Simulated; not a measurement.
# Cu4SnCl, PBE: a self-consistent calculation at fixed positions

Program: an electronic-structure code (development build), plane waves with its own PAW datasets. The cell is a known structure type with other elements put in, at an estimated volume. It was generated, and needn't be a real material.

## Input

Lengths are in Å, energies in eV and positions fractional. Keys for the starting density, mixing and convergence are left out.

```yaml
crystal:
  lattice:
    - [0.0, 3.651144, 3.651144]
    - [3.651144, 0.0, 3.651144]
    - [3.651144, 3.651144, 0.0]
  atoms:
    - { symbol: Cu, position: [0.625, 0.625, 0.625] }
    - { symbol: Cu, position: [0.125, 0.625, 0.625] }
    - { symbol: Cu, position: [0.625, 0.625, 0.125] }
    - { symbol: Cu, position: [0.625, 0.125, 0.625] }
    - { symbol: Sn, position: [0.0, 0.0, 0.0] }
    - { symbol: Cl, position: [0.25, 0.25, 0.25] }
kpoints:
  mp_grid: { grid: [4, 4, 4], shift: [0.0, 0.0, 0.0] }
magnetization:
  spin_polarized: false
scf:
  occupations: { method: fermi_dirac, width: 0.0354 }
  lower_state_search: "off"
hamiltonian:
  pseudopotentials: { kind: paw }
  xc: pbe
basis:
  ecutwfc: 420
```

## Result

- Free energy: -33603.3388 eV per cell, -5600.5565 eV per atom (its zero depends on the PAW datasets)
- Energy extrapolated to zero smearing: -33603.3271 eV per cell
- Valence electrons: 97
- k-points at the start of the run: 8
- Spin: not polarised

Electrons near each atom are the smooth valence density's integral over a sphere (radii in Å: Cu 1.40, Sn 1.40, Cl 1.28). The spheres may overlap, only waves up to 11 Å⁻¹ are summed, and the values aren't ionic charges.

| Atom | Electrons |
|---|---|
| Cu 1 | 18.49 |
| Cu 2 | 18.49 |
| Cu 3 | 18.49 |
| Cu 4 | 18.49 |
| Sn 5 | 12.10 |
| Cl 6 | 6.17 |

Long-wave Fourier components of the smooth valence density, as its integral over the cell times exp(-iG·r), in electrons:

| h k l | d, Å | Re | Im |
|---|---|---|---|
| 0 0 1 | 4.216 | -13.0 | 18.3 |
| 0 1 0 | 4.216 | -13.0 | 18.3 |
| 1 0 0 | 4.216 | -13.0 | 18.3 |
| 1 1 1 | 4.216 | -13.0 | -18.3 |
| 0 1 1 | 3.651 | 5.01 | 0.00 |
| 1 0 1 | 3.651 | 5.01 | 0.00 |
| 1 1 0 | 3.651 | 5.01 | 0.00 |
| 1 2 1 | 2.582 | 9.84 | 0.00 |
| 2 1 1 | 2.582 | 9.84 | 0.00 |
| 0 1 -1 | 2.582 | 9.84 | 0.00 |
| 1 0 -1 | 2.582 | 9.84 | 0.00 |
| 1 1 2 | 2.582 | 9.84 | 0.00 |
| 1 -1 0 | 2.582 | 9.84 | 0.00 |
| 0 1 2 | 2.202 | 23.1 | 19.1 |

This state isn't known to be the ground state.
